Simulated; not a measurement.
# ErH2, a composed functional: a self-consistent calculation at fixed positions

Program: an electronic-structure code (development build), plane waves with its own PAW datasets. The cell is a known structure type with other elements put in, at an estimated volume. It was generated, and needn't be a real material.

## Input

Lengths are in Å, energies in eV and positions fractional. Keys for the starting density, mixing and convergence are left out.

```yaml
crystal:
  lattice:
    - [0.0, 2.564043, 2.564043]
    - [2.564043, 0.0, 2.564043]
    - [2.564043, 2.564043, 0.0]
  atoms:
    - { symbol: Er, position: [0.0, 0.0, 0.0] }
    - { symbol: H, position: [0.25, 0.25, 0.25] }
    - { symbol: H, position: [0.75, 0.75, 0.75] }
kpoints:
  mp_grid: { grid: [4, 4, 4], shift: [0, 0, 0] }
magnetization:
  spin_polarized: false
scf:
  occupations: { method: cold, width: 0.0583 }
hamiltonian:
  pseudopotentials: { kind: paw }
  xc:
    exchange: pbe
    correlation: pbe
    exx: { coeff: 0.467, omega: 0.28 }
basis:
  ecutwfc: 420
```

## Result

The hybrid ran on the mesh above. Its free energy and density were then corrected to a 6×6×6 mesh, by adding the change that a PBE run showed between the two meshes.

- Free energy: -12117.3143 eV per cell, -4039.1048 eV per atom (its zero depends on the PAW datasets)
- Valence electrons: 24
- k-points at the start of the run: 8
- Spin: not polarised

Electrons near each atom are the smooth valence density's integral over a sphere (radii in Å: Er 1.40, H 0.66). The spheres may overlap, only waves up to 11 Å⁻¹ are summed, and the values aren't ionic charges.

| Atom | Electrons |
|---|---|
| Er 1 | 20.21 |
| H 2 | 0.73 |
| H 3 | 0.73 |

Long-wave Fourier components of the smooth valence density, as its integral over the cell times exp(-iG·r), in electrons:

| h k l | d, Å | Re | Im |
|---|---|---|---|
| 0 0 1 | 2.961 | 14.7 | 0.00 |
| 0 1 0 | 2.961 | 14.7 | 0.00 |
| 1 0 0 | 2.961 | 14.7 | 0.00 |
| 1 1 1 | 2.961 | 14.7 | 0.00 |
| 0 1 1 | 2.564 | 11.7 | 0.00 |
| 1 0 1 | 2.564 | 11.7 | 0.00 |
| 1 1 0 | 2.564 | 11.7 | 0.00 |
| 0 1 -1 | 1.813 | 10.1 | 0.00 |
| 1 0 -1 | 1.813 | 10.1 | 0.00 |
| 1 1 2 | 1.813 | 10.1 | 0.00 |
| 1 2 1 | 1.813 | 10.1 | 0.00 |
| 1 -1 0 | 1.813 | 10.1 | 0.00 |
| 2 1 1 | 1.813 | 10.1 | 0.00 |
| 0 1 2 | 1.546 | 7.16 | 0.00 |

A later search on this cell and these settings reached a lower state, so the state above isn't the ground state.
